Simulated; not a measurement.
# S4Gd2K2, PBE: a self-consistent calculation at fixed positions

Program: an electronic-structure code (development build), plane waves with its own PAW datasets. The cell matches entry 2105801 of the Crystallography Open Database, at 1.020 times its volume per atom.

## Input

Lengths are in Å, energies in eV and positions fractional. Keys for the starting density, mixing and convergence are left out.

```yaml
crystal:
  lattice:
    - [2.04893864, -1.18295446, 14.6952506]
    - [-2.04893864, 1.18295446, 7.3476253]
    - [2.04893864, 3.54886338, 0.0]
  atoms:
    - { symbol: S, position: [0.23501, 0.23501, 0.0] }
    - { symbol: S, position: [0.73501, 0.23501, 0.5] }
    - { symbol: S, position: [0.26499, 0.76499, 0.5] }
    - { symbol: S, position: [0.76499, 0.76499, 0.0] }
    - { symbol: Gd, position: [0.0, 0.5, 0.5], spin: 7.0 }
    - { symbol: Gd, position: [0.5, 0.5, 0.0], spin: -7.0 }
    - { symbol: K, position: [0.0, 0.0, 0.0] }
    - { symbol: K, position: [0.5, 0.0, 0.5] }
kpoints:
  mp_grid: { grid: [3, 5, 5], shift: [0.5, 0.0, 0.0] }
magnetization:
  spin_polarized: true
scf:
  occupations: { method: fermi_dirac }
hamiltonian:
  pseudopotentials: { kind: paw }
  xc: pbe
basis:
  ecutwfc: 420
```

## Result

- Free energy: -25363.4529 eV per cell, -3170.4316 eV per atom (its zero depends on the PAW datasets)
- Energy extrapolated to zero smearing: -25363.4528 eV per cell
- Valence electrons: 78
- k-points at the start of the run: 24
- Spin: collinear
- Total spin moment of the cell: about 0.0 μB

Electrons near each atom are the smooth valence density's integral over a sphere (radii in Å: S 1.32, Gd 1.40, K 1.40). The spheres may overlap, only waves up to 11 Å⁻¹ are summed, and the values aren't ionic charges. The spin moments are the program's own, from other spheres that don't overlap.

| Atom | Electrons | Spin moment, μB |
|---|---|---|
| S 1 | 5.38 | 0.00 |
| S 2 | 5.38 | 0.00 |
| S 3 | 5.38 | 0.00 |
| S 4 | 5.38 | 0.00 |
| Gd 5 | 15.64 | 6.89 |
| Gd 6 | 15.64 | -6.89 |
| K 7 | 7.85 | 0.00 |
| K 8 | 7.85 | 0.00 |

Long-wave Fourier components of the smooth valence density, as its integral over the cell times exp(-iG·r), in electrons:

| h k l | d, Å | Re | Im |
|---|---|---|---|
| 2 1 0 | 7.348 | -22.2 | 0.00 |
| 4 2 0 | 3.674 | 23.7 | 0.00 |
| 0 1 0 | 3.504 | -10.5 | 0.00 |
| 1 0 1 | 3.504 | -10.5 | 0.00 |
| 1 0 -1 | 3.504 | -10.5 | 0.00 |
| 2 0 0 | 3.378 | 21.2 | 0.00 |
| 1 1 1 | 3.378 | 21.2 | 0.00 |
| 1 1 -1 | 3.378 | 21.2 | 0.00 |
| 2 2 0 | 2.984 | 40.7 | 0.00 |
| 3 1 1 | 2.984 | 40.7 | 0.00 |
| 3 1 -1 | 2.984 | 40.7 | 0.00 |
| 4 1 0 | 2.764 | -5.81 | 0.00 |
| 3 2 1 | 2.764 | -5.81 | 0.00 |
| 3 2 -1 | 2.764 | -5.81 | 0.00 |

This state isn't known to be the ground state.
